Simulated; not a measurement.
# Co2Sb2S2, r2SCAN: a self-consistent calculation at fixed positions

Program: an electronic-structure code (development build), plane waves with its own PAW datasets. The cell matches entry 9004093 of the Crystallography Open Database, at 0.967 times its volume per atom.

## Input

Lengths are in Å, energies in eV and positions fractional. Keys for the starting density, mixing and convergence are left out.

```yaml
crystal:
  lattice:
    - [4.81942962, 0.0, 0.0]
    - [0.0, 5.78766718, 0.0]
    - [0.0, 0.0, 3.56833616]
  atoms:
    - { symbol: Co, position: [0.2806, 0.0, 0.0] }
    - { symbol: Co, position: [0.7194, 0.5, 0.5] }
    - { symbol: Sb, position: [0.0412, 0.374, 0.0] }
    - { symbol: Sb, position: [0.9588, 0.874, 0.5] }
    - { symbol: S, position: [0.454, 0.6337, 0.0] }
    - { symbol: S, position: [0.546, 0.1337, 0.5] }
kpoints:
  mp_grid: { grid: [4, 3, 5], shift: [0.5, 0.5, 0.5] }
magnetization:
  spin_polarized: true
scf:
  occupations: { method: fermi_dirac }
hamiltonian:
  pseudopotentials: { kind: paw }
  xc: r2scan
basis:
  ecutwfc: 500
```

## Result

- Free energy: -25075.1261 eV per cell, -4179.1877 eV per atom (its zero depends on the PAW datasets)
- Energy extrapolated to zero smearing: -25075.1178 eV per cell
- Valence electrons: 76
- k-points at the start of the run: 12
- Spin: collinear, with every site's spin moment under 0.01 μB

Electrons near each atom are the smooth valence density's integral over a sphere (radii in Å: Co 1.39, Sb 1.40, S 1.32). The spheres may overlap, only waves up to 11 Å⁻¹ are summed, and the values aren't ionic charges.

| Atom | Electrons |
|---|---|
| Co 1 | 17.20 |
| Co 2 | 17.20 |
| Sb 3 | 13.29 |
| Sb 4 | 13.29 |
| S 5 | 5.51 |
| S 6 | 5.51 |

Long-wave Fourier components of the smooth valence density, as its integral over the cell times exp(-iG·r), in electrons:

| h k l | d, Å | Re | Im |
|---|---|---|---|
| 1 0 0 | 4.819 | 8.87 | 0.00 |
| 1 1 0 | 3.704 | -2.29 | -22.3 |
| 1 -1 0 | 3.704 | 2.29 | -22.3 |
| 0 1 1 | 3.037 | 9.39 | -8.82 |
| 0 1 -1 | 3.037 | 9.39 | -8.82 |
| 0 2 0 | 2.894 | 24.1 | 12.3 |
| 1 0 1 | 2.868 | 0.00 | -30.0 |
| 1 0 -1 | 2.868 | 0.00 | -30.0 |
| 1 1 1 | 2.570 | -12.3 | -13.3 |
| 1 1 -1 | 2.570 | -12.3 | -13.3 |
| 1 -1 1 | 2.570 | -12.3 | 13.3 |
| 1 -1 -1 | 2.570 | -12.3 | 13.3 |
| 1 2 0 | 2.481 | -4.03 | 17.7 |
| 1 -2 0 | 2.481 | -4.03 | -17.7 |

This state isn't known to be the ground state.
